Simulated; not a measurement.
# HgF2, PBE: a self-consistent calculation at fixed positions

Program: an electronic-structure code (development build), plane waves with its own PAW datasets. The cell matches entry 1010580 of the Crystallography Open Database, at 0.987 times its volume per atom.

## Input

Lengths are in Å, energies in eV and positions fractional. Keys for the starting density, mixing and convergence are left out.

```yaml
crystal:
  lattice:
    - [0.0, 2.757896, 2.757896]
    - [2.757896, 0.0, 2.757896]
    - [2.757896, 2.757896, 0.0]
  atoms:
    - { symbol: Hg, position: [0.0, 0.0, 0.0] }
    - { symbol: F, position: [0.25, 0.25, 0.25] }
    - { symbol: F, position: [0.75, 0.75, 0.75] }
kpoints:
  mp_grid: { grid: [6, 6, 6], shift: [0.0, 0.0, 0.0] }
magnetization:
  spin_polarized: false
scf:
  occupations: { method: fermi_dirac }
  lower_state_search: "off"
hamiltonian:
  pseudopotentials: { kind: paw }
  xc: pbe
basis:
  ecutwfc: 420
```

## Result

- Free energy: -15428.7514 eV per cell, -5142.9171 eV per atom (its zero depends on the PAW datasets)
- Energy extrapolated to zero smearing: -15428.7510 eV per cell
- Valence electrons: 34
- k-points at the start of the run: 16
- Spin: not polarised

Electrons near each atom are the smooth valence density's integral over a sphere (radii in Å: Hg 1.40, F 0.96). The spheres may overlap, only waves up to 11 Å⁻¹ are summed, and the values aren't ionic charges.

| Atom | Electrons |
|---|---|
| Hg 1 | 18.32 |
| F 2 | 6.66 |
| F 3 | 6.66 |

Long-wave Fourier components of the smooth valence density, as its integral over the cell times exp(-iG·r), in electrons:

| h k l | d, Å | Re | Im |
|---|---|---|---|
| 0 0 1 | 3.184 | 13.1 | 0.00 |
| 0 1 0 | 3.184 | 13.1 | 0.00 |
| 1 0 0 | 3.184 | 13.1 | 0.00 |
| 1 1 1 | 3.184 | 13.1 | 0.00 |
| 0 1 1 | 2.758 | 1.19 | 0.00 |
| 1 0 1 | 2.758 | 1.19 | 0.00 |
| 1 1 0 | 2.758 | 1.19 | 0.00 |
| 0 1 -1 | 1.950 | 15.3 | 0.00 |
| 1 0 -1 | 1.950 | 15.3 | 0.00 |
| 1 1 2 | 1.950 | 15.3 | 0.00 |
| 1 2 1 | 1.950 | 15.3 | 0.00 |
| 1 -1 0 | 1.950 | 15.3 | 0.00 |
| 2 1 1 | 1.950 | 15.3 | 0.00 |
| 0 1 2 | 1.663 | 5.60 | 0.00 |

This state isn't known to be the ground state.
